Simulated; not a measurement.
# Se6Tl6B2, PBE: a self-consistent calculation at fixed positions

Program: an electronic-structure code (development build), plane waves with its own PAW datasets. The cell is strained, with displaced atoms. It was generated, and needn't be a real material.

## Input

Lengths are in Å, energies in eV and positions fractional. Keys for the starting density, mixing and convergence are left out.

```yaml
crystal:
  lattice:
    - [5.601404, -0.035981, -0.008847]
    - [-0.065507, 10.040608, -0.004426]
    - [-0.924749, 0.002894, 6.641648]
  atoms:
    - { symbol: Se, position: [0.699905, 0.25184, 0.45467] }
    - { symbol: Se, position: [0.301429, 0.751531, 0.546048] }
    - { symbol: Se, position: [0.246814, 0.088017, 0.170485] }
    - { symbol: Se, position: [0.754603, 0.587471, 0.82483] }
    - { symbol: Se, position: [0.744517, 0.923737, 0.825998] }
    - { symbol: Se, position: [0.256976, 0.420845, 0.171603] }
    - { symbol: Tl, position: [0.727168, 0.556831, 0.346896] }
    - { symbol: Tl, position: [0.263306, 0.059507, 0.668889] }
    - { symbol: Tl, position: [0.271234, 0.442231, 0.67283] }
    - { symbol: Tl, position: [0.719696, 0.94099, 0.335872] }
    - { symbol: Tl, position: [0.813098, 0.253103, 0.980009] }
    - { symbol: Tl, position: [0.198645, 0.745824, 0.019236] }
    - { symbol: B, position: [0.398122, 0.245664, 0.243399] }
    - { symbol: B, position: [0.588299, 0.74479, 0.751439] }
kpoints:
  mp_grid: { grid: [3, 2, 3], shift: [0.5, 0.5, 0.0] }
magnetization:
  spin_polarized: false
scf:
  occupations: { method: fermi_dirac }
  lower_state_search: "off"
hamiltonian:
  pseudopotentials: { kind: paw }
  xc: pbe
basis:
  ecutwfc: 420
```

## Result

- Free energy: -101795.0624 eV per cell, -7271.0759 eV per atom (its zero depends on the PAW datasets)
- Energy extrapolated to zero smearing: -101795.0617 eV per cell
- Valence electrons: 180
- k-points at the start of the run: 9
- Spin: not polarised

Electrons near each atom are the smooth valence density's integral over a sphere (radii in Å: Se 1.40, Tl 1.40, B 1.15). The spheres may overlap, only waves up to 11 Å⁻¹ are summed, and the values aren't ionic charges.

| Atom | Electrons |
|---|---|
| Se 1 | 15.04 |
| Se 2 | 15.10 |
| Se 3 | 15.27 |
| Se 4 | 15.21 |
| Se 5 | 15.07 |
| Se 6 | 15.13 |
| Tl 7 | 11.19 |
| Tl 8 | 11.16 |
| Tl 9 | 11.16 |
| Tl 10 | 11.17 |
| Tl 11 | 11.17 |
| Tl 12 | 11.17 |
| B 13 | 3.11 |
| B 14 | 3.05 |

Long-wave Fourier components of the smooth valence density, as its integral over the cell times exp(-iG·r), in electrons:

| h k l | d, Å | Re | Im |
|---|---|---|---|
| 0 1 0 | 10.040 | -0.59 | -0.41 |
| 0 0 1 | 6.640 | -1.34 | 1.30 |
| 1 0 0 | 5.546 | -11.5 | -0.51 |
| 0 1 -1 | 5.541 | 22.2 | -1.20 |
| 0 1 1 | 5.536 | -21.9 | -0.60 |
| 0 2 0 | 5.020 | 5.78 | -1.51 |
| 1 -1 0 | 4.882 | -0.94 | 1.63 |
| 1 1 0 | 4.828 | 0.75 | -0.70 |
| 1 0 -1 | 4.583 | 29.2 | -3.06 |
| 1 -1 -1 | 4.185 | 16.7 | 1.95 |
| 1 1 -1 | 4.153 | -17.3 | 1.75 |
| 0 2 -1 | 4.006 | 4.75 | -1.78 |
| 0 2 1 | 4.003 | 6.00 | -0.04 |
| 1 0 1 | 3.992 | 3.75 | -0.95 |

This state isn't known to be the ground state.
